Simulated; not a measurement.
# Li2AgGe, r2SCAN: a self-consistent calculation at fixed positions

Program: an electronic-structure code (development build), plane waves with its own PAW datasets. The cell is a known structure type with other elements put in, then strained and with its atoms displaced. It was generated, and needn't be a real material.

## Input

Lengths are in Å, energies in eV and positions fractional. Keys for the starting density, mixing and convergence are left out.

```yaml
crystal:
  lattice:
    - [-0.012726, 3.200349, 3.163252]
    - [3.194492, -0.003453, 3.153979]
    - [3.180471, 3.177055, 0.010568]
  atoms:
    - { symbol: Li, position: [0.504814, 0.505773, 0.485149] }
    - { symbol: Ag, position: [0.753167, 0.739121, 0.775261] }
    - { symbol: Li, position: [0.262695, 0.233183, 0.262324] }
    - { symbol: Ge, position: [0.017325, 0.999605, 0.983817] }
kpoints:
  mp_grid: { grid: [5, 5, 5], shift: [0.5, 0.0, 0.0] }
magnetization:
  spin_polarized: false
scf:
  occupations: { method: methfessel_paxton, width: 0.1804 }
  lower_state_search: "off"
hamiltonian:
  pseudopotentials: { kind: paw }
  xc: r2scan
basis:
  ecutwfc: 500
```

## Result

- Free energy: -12318.2870 eV per cell, -3079.5718 eV per atom (its zero depends on the PAW datasets)
- Energy extrapolated to zero smearing: -12318.2874 eV per cell
- Valence electrons: 39
- k-points at the start of the run: 63
- Spin: not polarised

Electrons near each atom are the smooth valence density's integral over a sphere (radii in Å: Li 1.40, Ag 1.40, Ge 1.40). The spheres may overlap, only waves up to 11 Å⁻¹ are summed, and the values aren't ionic charges.

| Atom | Electrons |
|---|---|
| Li 1 | 2.75 |
| Ag 2 | 18.14 |
| Li 3 | 2.72 |
| Ge 4 | 12.88 |

Long-wave Fourier components of the smooth valence density, as the integral over the cell of the density times exp(-iG·r), in electrons:

| h k l | d, Å | Re | Im |
|---|---|---|---|
| 1 0 0 | 3.688 | 8.79 | 11.2 |
| 0 1 0 | 3.674 | 7.94 | 12.4 |
| 1 1 1 | 3.669 | 7.22 | -12.3 |
| 0 0 1 | 3.652 | 10.7 | 13.0 |
| 0 1 1 | 3.194 | -3.17 | 2.29 |
| 1 0 1 | 3.190 | -2.94 | 2.71 |
| 1 1 0 | 3.153 | -3.18 | -1.87 |
| 1 -1 0 | 2.267 | 20.7 | -2.02 |
| 2 1 1 | 2.250 | 20.6 | -2.36 |
| 1 1 2 | 2.248 | 20.3 | -1.81 |
| 1 2 1 | 2.244 | 20.7 | -0.35 |
| 1 0 -1 | 2.243 | 20.4 | -0.51 |
| 0 1 -1 | 2.236 | 20.3 | 1.46 |
| 2 0 1 | 1.930 | 4.30 | -7.19 |

This state isn't known to be the ground state.
